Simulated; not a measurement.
# Ag2O2Ni, PBE0: a self-consistent calculation at fixed positions

Program: an electronic-structure code (development build), plane waves with its own PAW datasets. The cell is strained, with displaced atoms. It was generated, and needn't be a real material.

## Input

Lengths are in Å, energies in eV and positions fractional. Keys for the starting density, mixing and convergence are left out.

```yaml
crystal:
  lattice:
    - [2.993625, -0.000957, -0.001006]
    - [-1.497641, 2.608137, -0.000703]
    - [-1.49986, 0.865863, 8.271239]
  atoms:
    - { symbol: Ag, position: [0.259491, 0.786145, 0.642034] }
    - { symbol: Ag, position: [0.809737, 0.250901, 0.356391] }
    - { symbol: O, position: [0.347614, 0.629729, 0.124864] }
    - { symbol: O, position: [0.604208, 0.301067, 0.893813] }
    - { symbol: Ni, position: [0.012515, 0.974036, 0.998571], spin: 2.0 }
kpoints:
  mp_grid: { grid: [7, 7, 2], shift: [0, 0, 0] }
magnetization:
  spin_polarized: true
scf:
  occupations: { method: fermi_dirac, width: 0.0414 }
hamiltonian:
  pseudopotentials: { kind: paw }
  xc: pbe0
basis:
  ecutwfc: 420
```

## Result

- Free energy: -22155.9776 eV per cell, -4431.1955 eV per atom (its zero depends on the PAW datasets)
- Energy extrapolated to zero smearing: -22155.9773 eV per cell
- Valence electrons: 68
- k-points at the start of the run: 50
- Spin: collinear
- Total spin moment of the cell: about 0.9 μB

Electrons near each atom are the smooth valence density's integral over a sphere (radii in Å: Ag 1.40, O 0.95, Ni 1.38). The spheres may overlap, only waves up to 11 Å⁻¹ are summed, and the values aren't ionic charges. The spin moments are the program's own, from other spheres that don't overlap.

| Atom | Electrons | Spin moment, μB |
|---|---|---|
| Ag 1 | 17.91 | -0.01 |
| Ag 2 | 17.92 | -0.02 |
| O 3 | 5.63 | -0.05 |
| O 4 | 5.68 | 0.00 |
| Ni 5 | 18.27 | 0.96 |

Long-wave Fourier components of the smooth valence density, as the integral over the cell of the density times exp(-iG·r), in electrons:

| h k l | d, Å | Re | Im |
|---|---|---|---|
| 0 0 1 | 8.271 | 3.53 | -0.47 |
| 0 0 2 | 4.136 | 9.76 | 0.06 |
| 0 0 3 | 2.757 | 29.3 | 1.50 |
| 0 1 0 | 2.594 | 10.7 | 0.83 |
| 1 -1 -1 | 2.583 | 14.1 | -3.99 |
| 1 0 0 | 2.581 | 10.4 | -2.56 |
| 0 1 1 | 2.551 | -5.03 | 4.41 |
| 1 -1 0 | 2.542 | -11.3 | -0.67 |
| 1 0 -1 | 2.541 | -6.77 | 3.13 |
| 0 1 -1 | 2.405 | 19.6 | -1.91 |
| 1 -1 -2 | 2.396 | 13.9 | -4.53 |
| 1 0 1 | 2.393 | 18.2 | -4.49 |
| 0 1 2 | 2.308 | 35.8 | 0.62 |
| 1 0 -2 | 2.301 | 34.0 | -4.09 |

This state isn't known to be the ground state.
